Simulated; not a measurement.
# SiC, r2SCAN: a self-consistent calculation at fixed positions

Program: an electronic-structure code (development build), plane waves with its own PAW datasets. The system is an isolated atom, molecule or cluster in a periodic box.

## Input

Lengths are in Å, energies in eV and positions fractional. Keys for the starting density, mixing and convergence are left out.

```yaml
crystal:
  lattice:
    - [9.853906, 0.0, 0.0]
    - [0.0, 9.853906, 0.0]
    - [0.0, 0.0, 9.853906]
  atoms:
    - { symbol: Si, position: [0.5, 0.5, 0.405494909], spin: 2.0 }
    - { symbol: C, position: [0.5, 0.5, 0.594505091] }
kpoints:
  mp_grid: { grid: [1, 1, 1], shift: [0.0, 0.0, 0.0] }
magnetization:
  spin_polarized: true
scf:
  occupations: { method: fermi_dirac }
hamiltonian:
  pseudopotentials: { kind: paw }
  xc: r2scan
basis:
  ecutwfc: 500
```

## Result

- Free energy: -882.7597 eV per cell, -441.3798 eV per atom (its zero depends on the PAW datasets)
- Energy extrapolated to zero smearing: -882.7529 eV per cell
- Valence electrons: 8
- k-points at the start of the run: 1 (the crystal's symmetry wasn't imposed)
- Spin: collinear
- Total spin moment of the cell: about 2.0 μB

Electrons near each atom are the smooth valence density's integral over a sphere (radii in Å: Si 1.40, C 1.06). The spheres may overlap, only waves up to 11 Å⁻¹ are summed, and the values aren't ionic charges. The spin moments are the program's own, from other spheres that don't overlap.

| Atom | Electrons | Spin moment, μB |
|---|---|---|
| Si 1 | 3.00 | 0.05 |
| C 2 | 3.25 | 1.00 |

Long-wave Fourier components of the smooth valence density, as its integral over the cell times exp(-iG·r), in electrons:

| h k l | d, Å | Re | Im |
|---|---|---|---|
| 0 0 1 | 9.854 | -6.07 | 0.33 |
| 0 1 0 | 9.854 | -7.28 | 0.00 |
| 1 0 0 | 9.854 | -7.28 | 0.00 |
| 0 1 1 | 6.968 | 5.54 | -0.40 |
| 0 1 -1 | 6.968 | 5.54 | 0.40 |
| 1 0 1 | 6.968 | 5.54 | -0.40 |
| 1 0 -1 | 6.968 | 5.54 | 0.40 |
| 1 1 0 | 6.968 | 6.53 | 0.00 |
| 1 -1 0 | 6.968 | 6.77 | 0.00 |
| 1 1 1 | 5.689 | -4.97 | 0.48 |
| 1 1 -1 | 5.689 | -4.97 | -0.48 |
| 1 -1 1 | 5.689 | -5.16 | 0.44 |
| 1 -1 -1 | 5.689 | -5.16 | -0.44 |
| 0 0 2 | 4.927 | 2.20 | -0.96 |

This state isn't known to be the ground state.
